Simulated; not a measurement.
# GdS, r2SCAN: a self-consistent calculation at fixed positions

Program: an electronic-structure code (development build), plane waves with its own PAW datasets. The cell is a known structure type with other elements put in, at an estimated volume. It was generated, and needn't be a real material.

## Input

Lengths are in Å, energies in eV and positions fractional. Keys for the starting density, mixing and convergence are left out.

```yaml
crystal:
  lattice:
    - [0.0, 2.770047, 2.770047]
    - [2.770047, 0.0, 2.770047]
    - [2.770047, 2.770047, 0.0]
  atoms:
    - { symbol: Gd, position: [0.0, 0.0, 0.0] }
    - { symbol: S, position: [0.5, 0.5, 0.5] }
kpoints:
  mp_grid: { grid: [6, 6, 6], shift: [0.0, 0.0, 0.0] }
magnetization:
  spin_polarized: false
scf:
  occupations: { method: gaussian, width: 0.2277 }
  lower_state_search: "off"
hamiltonian:
  pseudopotentials: { kind: paw }
  xc: r2scan
basis:
  ecutwfc: 500
```

## Result

- Free energy: -10248.2144 eV per cell, -5124.1072 eV per atom (its zero depends on the PAW datasets)
- Energy extrapolated to zero smearing: -10248.0877 eV per cell
- Valence electrons: 24
- k-points at the start of the run: 16
- Spin: not polarised

Electrons near each atom are the smooth valence density's integral over a sphere (radii in Å: Gd 1.40, S 1.32). The spheres may overlap, only waves up to 11 Å⁻¹ are summed, and the values aren't ionic charges.

| Atom | Electrons |
|---|---|
| Gd 1 | 15.93 |
| S 2 | 5.56 |

Long-wave Fourier components of the smooth valence density, as its integral over the cell times exp(-iG·r), in electrons:

| h k l | d, Å | Re | Im |
|---|---|---|---|
| 0 1 0 | 3.199 | 8.12 | 0.00 |
| 1 0 0 | 3.199 | 8.12 | 0.00 |
| 1 1 1 | 3.199 | 8.12 | 0.00 |
| 0 0 1 | 3.199 | 8.12 | 0.00 |
| 0 1 1 | 2.770 | 12.1 | 0.00 |
| 1 0 1 | 2.770 | 12.1 | 0.00 |
| 1 1 0 | 2.770 | 12.1 | 0.00 |
| 1 1 2 | 1.959 | 7.08 | 0.00 |
| 1 2 1 | 1.959 | 7.08 | 0.00 |
| 1 -1 0 | 1.959 | 7.08 | 0.00 |
| 2 1 1 | 1.959 | 7.08 | 0.00 |
| 0 1 -1 | 1.959 | 7.08 | 0.00 |
| 1 0 -1 | 1.959 | 7.08 | 0.00 |
| 1 2 2 | 1.670 | 4.60 | 0.00 |

A later search on this cell and these settings reached a state 404 meV per atom lower, so the state above isn't the ground state.
